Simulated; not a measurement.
# Cl4Be2, r2SCAN: a self-consistent calculation at fixed positions

Program: an electronic-structure code (development build), plane waves with its own PAW datasets. The cell is strained, with displaced atoms. It was generated, and needn't be a real material.

## Input

Lengths are in Å, energies in eV and positions fractional. Keys for the starting density, mixing and convergence are left out.

```yaml
crystal:
  lattice:
    - [-0.055199, 0.183604, 5.260728]
    - [5.407916, 0.002331, -0.055812]
    - [2.733721, 4.9431, -2.486029]
  atoms:
    - { symbol: Cl, position: [0.115337, 0.094865, 0.230867] }
    - { symbol: Cl, position: [0.881981, 0.890768, 0.799223] }
    - { symbol: Cl, position: [0.43597, 0.270823, 0.830119] }
    - { symbol: Cl, position: [0.599787, 0.705482, 0.205392] }
    - { symbol: Be, position: [0.237836, 0.02367, 0.997994] }
    - { symbol: Be, position: [0.752632, 0.008926, 0.984783] }
kpoints:
  mp_grid: { grid: [4, 4, 4], shift: [0.0, 0.0, 0.0] }
magnetization:
  spin_polarized: false
scf:
  occupations: { method: fermi_dirac, width: 0.0982 }
  lower_state_search: "off"
hamiltonian:
  pseudopotentials: { kind: paw }
  xc: r2scan
basis:
  ecutwfc: 500
```

## Result

- Free energy: -4529.7289 eV per cell, -754.9548 eV per atom (its zero depends on the PAW datasets)
- Energy extrapolated to zero smearing: -4529.7289 eV per cell
- Valence electrons: 32
- k-points at the start of the run: 36
- Spin: not polarised

Electrons near each atom are the smooth valence density's integral over a sphere (radii in Å: Cl 1.28, Be 1.31). The spheres may overlap, only waves up to 11 Å⁻¹ are summed, and the values aren't ionic charges.

| Atom | Electrons |
|---|---|
| Cl 1 | 6.32 |
| Cl 2 | 6.36 |
| Cl 3 | 6.48 |
| Cl 4 | 6.34 |
| Be 5 | 2.74 |
| Be 6 | 3.20 |

Long-wave Fourier components of the smooth valence density, as the integral over the cell of the density times exp(-iG·r), in electrons:

| h k l | d, Å | Re | Im |
|---|---|---|---|
| 0 0 1 | 5.025 | 8.82 | -0.68 |
| 1 0 0 | 4.791 | -1.27 | 1.16 |
| 0 1 1 | 4.765 | 6.59 | -0.18 |
| 0 1 0 | 4.758 | 8.53 | 0.07 |
| 1 0 -1 | 4.527 | 0.36 | 0.88 |
| 1 -1 -1 | 3.807 | -1.04 | 0.53 |
| 1 1 0 | 3.728 | -1.01 | 0.23 |
| 1 -1 0 | 3.108 | 12.1 | -1.10 |
| 1 1 1 | 3.069 | -13.9 | 1.39 |
| 1 -1 -2 | 2.966 | -12.6 | -1.10 |
| 1 1 -1 | 2.924 | 11.8 | 1.38 |
| 1 0 1 | 2.917 | -2.53 | 0.11 |
| 0 1 2 | 2.850 | -0.17 | 0.15 |
| 0 1 -1 | 2.845 | -0.53 | -0.68 |

This state isn't known to be the ground state.
